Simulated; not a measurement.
# Li3LaBi2, a composed functional: a self-consistent calculation at fixed positions

Program: an electronic-structure code (development build), plane waves with its own PAW datasets. The cell is strained, with displaced atoms. It was generated, and needn't be a real material.

## Input

Lengths are in Å, energies in eV and positions fractional. Keys for the starting density, mixing and convergence are left out.

```yaml
crystal:
  lattice:
    - [4.732368, 0.103839, 0.038713]
    - [-2.276256, 3.963614, -0.036552]
    - [0.062118, -0.03186, 7.512913]
  atoms:
    - { symbol: Li, position: [0.311592, 0.674043, 0.639026] }
    - { symbol: Li, position: [0.730635, 0.291017, 0.333073] }
    - { symbol: Li, position: [0.991283, 0.002223, 0.488132] }
    - { symbol: La, position: [0.022775, 0.962711, 0.957568] }
    - { symbol: Bi, position: [0.307797, 0.642552, 0.193526] }
    - { symbol: Bi, position: [0.664881, 0.332947, 0.748723] }
kpoints:
  mp_grid: { grid: [4, 5, 3], shift: [0.0, 0.5, 0.5] }
magnetization:
  spin_polarized: false
scf:
  occupations: { method: fermi_dirac }
  lower_state_search: "off"
hamiltonian:
  pseudopotentials: { kind: paw }
  xc: { exchange: { b88: 0.36, rpw86: 0.64 }, correlation: pbe }
basis:
  ecutwfc: 420
```

## Result

- Free energy: -31850.4174 eV per cell, -5308.4029 eV per atom (its zero depends on the PAW datasets)
- Energy extrapolated to zero smearing: -31850.4137 eV per cell
- Valence electrons: 50
- k-points at the start of the run: 31
- Spin: not polarised

Electrons near each atom are the smooth valence density's integral over a sphere (radii in Å: Li 1.40, La 1.40, Bi 1.40). The spheres may overlap, only waves up to 11 Å⁻¹ are summed, and the values aren't ionic charges.

| Atom | Electrons |
|---|---|
| Li 1 | 2.71 |
| Li 2 | 2.68 |
| Li 3 | 2.46 |
| La 4 | 8.30 |
| Bi 5 | 13.05 |
| Bi 6 | 13.11 |

Long-wave Fourier components of the smooth valence density, as its integral over the cell times exp(-iG·r), in electrons:

| h k l | d, Å | Re | Im |
|---|---|---|---|
| 0 0 1 | 7.512 | 7.63 | 2.73 |
| 1 0 0 | 4.155 | -1.97 | -1.44 |
| 0 1 0 | 4.013 | -5.22 | 0.32 |
| 1 -1 0 | 3.997 | -6.08 | -1.31 |
| 0 0 2 | 3.756 | -12.0 | -3.73 |
| 1 0 1 | 3.652 | -10.7 | -4.65 |
| 1 0 -1 | 3.621 | 15.7 | -2.95 |
| 1 -1 1 | 3.556 | 17.2 | 1.85 |
| 0 1 -1 | 3.553 | -9.87 | 1.87 |
| 0 1 1 | 3.526 | 13.2 | 5.29 |
| 1 -1 -1 | 3.502 | -11.5 | -1.29 |
| 1 0 2 | 2.800 | 3.37 | 2.19 |
| 1 0 -2 | 2.773 | 17.7 | -6.24 |
| 1 -1 2 | 2.763 | 18.2 | 4.78 |

This state isn't known to be the ground state.
